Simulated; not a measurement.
# Mg4Pb2, r2SCAN: a self-consistent calculation at fixed positions

Program: an electronic-structure code (development build), plane waves with its own PAW datasets. The cell is a crystal's, with a point defect. It was generated, and needn't be a real material.

## Input

Lengths are in Å, energies in eV and positions fractional. Keys for the starting density, mixing and convergence are left out.

```yaml
crystal:
  lattice:
    - [-6.843666, 3.410651, 3.435884]
    - [3.44796, 0.025499, 3.462639]
    - [3.451129, 3.446914, 0.022329]
  atoms:
    - { symbol: Mg, position: [0.973161, 0.109969, 0.973818] }
    - { symbol: Pb, position: [0.505924, 0.491865, 0.48412] }
    - { symbol: Mg, position: [0.105732, 0.336323, 0.423576] }
    - { symbol: Pb, position: [0.662595, 0.85308, 0.856938] }
    - { symbol: Mg, position: [0.35993, 0.03618, 0.142463] }
    - { symbol: Mg, position: [0.874253, 0.605434, 0.656078] }
kpoints:
  mp_grid: { grid: [3, 4, 4], shift: [0.0, 0.5, 0.5] }
magnetization:
  spin_polarized: false
scf:
  occupations: { method: cold, width: 0.011 }
  lower_state_search: "off"
hamiltonian:
  pseudopotentials: { kind: paw }
  xc: r2scan
basis:
  ecutwfc: 500
```

## Result

- Free energy: -31544.8273 eV per cell, -5257.4712 eV per atom (its zero depends on the PAW datasets)
- Energy extrapolated to zero smearing: -31544.8274 eV per cell
- Valence electrons: 68
- k-points at the start of the run: 24
- Spin: not polarised

Electrons near each atom are the smooth valence density's integral over a sphere (radii in Å: Mg 1.40, Pb 1.40). The spheres may overlap, only waves up to 11 Å⁻¹ are summed, and the values aren't ionic charges.

| Atom | Electrons |
|---|---|
| Mg 1 | 9.17 |
| Pb 2 | 12.20 |
| Mg 3 | 8.83 |
| Pb 4 | 12.15 |
| Mg 5 | 8.80 |
| Mg 6 | 8.95 |

Long-wave Fourier components of the smooth valence density, as the integral over the cell of the density times exp(-iG·r), in electrons:

| h k l | d, Å | Re | Im |
|---|---|---|---|
| 1 0 0 | 7.915 | -1.98 | 6.48 |
| 1 -1 -1 | 4.165 | -1.40 | 1.29 |
| 0 1 0 | 4.155 | -0.40 | -1.57 |
| 0 0 1 | 4.142 | -2.28 | 4.79 |
| 0 1 1 | 4.000 | 17.3 | -0.37 |
| 1 0 -1 | 3.966 | 20.6 | -0.59 |
| 1 -1 0 | 3.961 | 14.6 | 7.08 |
| 2 0 0 | 3.958 | 13.0 | 1.45 |
| 1 1 0 | 3.450 | -13.7 | -11.0 |
| 2 -1 -1 | 3.436 | -14.9 | 8.50 |
| 1 0 1 | 3.431 | -14.9 | 6.94 |
| 1 1 1 | 3.174 | -4.19 | -7.46 |
| 2 0 -1 | 3.150 | -7.07 | 7.44 |
| 2 -1 0 | 3.139 | -5.20 | 11.8 |

This state isn't known to be the ground state.
